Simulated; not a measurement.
# Yb2Ge4Al4, PBE: a self-consistent calculation at fixed positions

Program: an electronic-structure code (development build), plane waves with its own PAW datasets. The cell matches entry 8101261 of the Crystallography Open Database, at 0.977 times its volume per atom.

## Input

Lengths are in Å, energies in eV and positions fractional. Keys for the starting density, mixing and convergence are left out.

```yaml
crystal:
  lattice:
    - [2.07324755, 3.59096657, 0.0]
    - [6.21974266, -3.59096657, 0.0]
    - [0.0, 0.0, 7.00029266]
  atoms:
    - { symbol: Yb, position: [0.0, 0.0, 0.0] }
    - { symbol: Yb, position: [0.5, 0.5, 0.0] }
    - { symbol: Ge, position: [0.0, 0.3333, 0.74154] }
    - { symbol: Ge, position: [0.5, 0.8333, 0.74154] }
    - { symbol: Ge, position: [0.0, 0.6667, 0.25846] }
    - { symbol: Ge, position: [0.5, 0.1667, 0.25846] }
    - { symbol: Al, position: [0.0, 0.3333, 0.368] }
    - { symbol: Al, position: [0.5, 0.8333, 0.368] }
    - { symbol: Al, position: [0.0, 0.6667, 0.632] }
    - { symbol: Al, position: [0.5, 0.1667, 0.632] }
kpoints:
  mp_grid: { grid: [4, 3, 3], shift: [0.5, 0.0, 0.0] }
magnetization:
  spin_polarized: true
scf:
  occupations: { method: fermi_dirac }
hamiltonian:
  pseudopotentials: { kind: paw }
  xc: pbe
basis:
  ecutwfc: 420
```

## Result

- Free energy: -46924.0930 eV per cell, -4692.4093 eV per atom (its zero depends on the PAW datasets)
- Energy extrapolated to zero smearing: -46923.9993 eV per cell
- Valence electrons: 116
- k-points at the start of the run: 10
- Spin: collinear, with every site's spin moment under 0.01 μB

Electrons near each atom are the smooth valence density's integral over a sphere (radii in Å: Yb 1.40, Ge 1.40, Al 1.40). The spheres may overlap, only waves up to 11 Å⁻¹ are summed, and the values aren't ionic charges.

| Atom | Electrons |
|---|---|
| Yb 1 | 22.05 |
| Yb 2 | 22.05 |
| Ge 3 | 13.26 |
| Ge 4 | 13.26 |
| Ge 5 | 13.26 |
| Ge 6 | 13.26 |
| Al 7 | 2.23 |
| Al 8 | 2.23 |
| Al 9 | 2.23 |
| Al 10 | 2.23 |

Long-wave Fourier components of the smooth valence density, as its integral over the cell times exp(-iG·r), in electrons:

| h k l | d, Å | Re | Im |
|---|---|---|---|
| 0 0 1 | 7.000 | 35.2 | 0.00 |
| 0 2 0 | 3.591 | 12.9 | 0.00 |
| 1 1 0 | 3.591 | 12.9 | 0.00 |
| 1 -1 0 | 3.591 | 12.9 | 0.00 |
| 0 0 2 | 3.500 | -6.73 | 0.00 |
| 0 2 1 | 3.195 | 2.68 | 0.00 |
| 0 2 -1 | 3.195 | 69.2 | 0.00 |
| 1 1 1 | 3.195 | 69.3 | 0.00 |
| 1 1 -1 | 3.195 | 2.67 | 0.00 |
| 1 -1 1 | 3.195 | 2.67 | 0.00 |
| 1 -1 -1 | 3.195 | 69.3 | 0.00 |
| 0 2 2 | 2.506 | 49.2 | 0.00 |
| 0 2 -2 | 2.506 | 43.6 | 0.00 |
| 1 1 2 | 2.506 | 43.6 | 0.00 |

This state isn't known to be the ground state.
